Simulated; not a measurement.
# FeZrF6, PBE +U: a self-consistent calculation at fixed positions

Program: an electronic-structure code (development build), plane waves with its own PAW datasets. The cell is a known structure type with other elements put in, then strained and with its atoms displaced. It was generated, and needn't be a real material.

## Input

Lengths are in Å, energies in eV and positions fractional. Keys for the starting density, mixing and convergence are left out.

```yaml
crystal:
  lattice:
    - [0.032365, 4.094468, 4.120609]
    - [4.059645, 0.084372, 4.068602]
    - [4.129082, 4.111899, 0.014935]
  atoms:
    - { symbol: Fe, position: [0.993372, 0.001741, 0.004757] }
    - { symbol: Zr, position: [0.479335, 0.510664, 0.515633] }
    - { symbol: F, position: [0.745135, 0.252894, 0.254421] }
    - { symbol: F, position: [0.227358, 0.764055, 0.245147] }
    - { symbol: F, position: [0.246219, 0.764754, 0.75507] }
    - { symbol: F, position: [0.735284, 0.240776, 0.764479] }
    - { symbol: F, position: [0.245699, 0.246659, 0.759] }
    - { symbol: F, position: [0.754619, 0.745098, 0.25047] }
kpoints:
  mp_grid: { grid: [4, 4, 4], shift: [0.0, 0.0, 0.0] }
magnetization:
  spin_polarized: true
scf:
  occupations: { method: fermi_dirac }
hamiltonian:
  pseudopotentials: { kind: paw }
  xc: pbe
  hubbard:
    projectors: atomic
    sites: [{ species: Fe, l: d, u_eff: 6.11 }]
    double_counting: amf
basis:
  ecutwfc: 420
```

## Result

- Free energy: -13526.3200 eV per cell, -1690.7900 eV per atom (its zero depends on the PAW datasets)
- Energy extrapolated to zero smearing: -13526.3200 eV per cell
- Valence electrons: 70
- k-points at the start of the run: 36
- Spin: collinear, with every site's spin moment under 0.01 μB

Electrons near each atom are the smooth valence density's integral over a sphere (radii in Å: Fe 1.40, Zr 1.40, F 0.96). The spheres may overlap, only waves up to 11 Å⁻¹ are summed, and the values aren't ionic charges.

| Atom | Electrons |
|---|---|
| Fe 1 | 15.64 |
| Zr 2 | 10.13 |
| F 3 | 6.72 |
| F 4 | 6.75 |
| F 5 | 6.76 |
| F 6 | 6.74 |
| F 7 | 6.74 |
| F 8 | 6.73 |

Eigenvalues of the Hubbard occupation matrices (spin up; spin down):

- Fe 1 3d: 0.10 0.11 1.00 1.00 1.00; 0.10 0.11 1.00 1.00 1.00

Long-wave Fourier components of the smooth valence density, as the integral over the cell of the density times exp(-iG·r), in electrons:

| h k l | d, Å | Re | Im |
|---|---|---|---|
| 1 1 1 | 4.756 | 5.78 | 0.25 |
| 0 0 1 | 4.733 | 6.32 | 0.31 |
| 1 0 0 | 4.706 | 5.83 | -0.42 |
| 0 1 0 | 4.627 | 6.52 | 0.33 |
| 1 1 0 | 4.087 | 32.6 | 1.47 |
| 0 1 1 | 4.077 | 32.6 | -1.30 |
| 1 0 1 | 4.060 | 32.7 | -1.13 |
| 1 1 2 | 2.914 | 5.81 | -0.96 |
| 2 1 1 | 2.904 | 5.93 | -1.31 |
| 1 0 -1 | 2.900 | 5.56 | 2.73 |
| 1 2 1 | 2.873 | 5.76 | 0.92 |
| 0 1 -1 | 2.857 | 5.84 | -0.64 |
| 1 -1 0 | 2.841 | 5.77 | -0.93 |
| 0 1 2 | 2.478 | 6.24 | 0.49 |

This state isn't known to be the ground state.
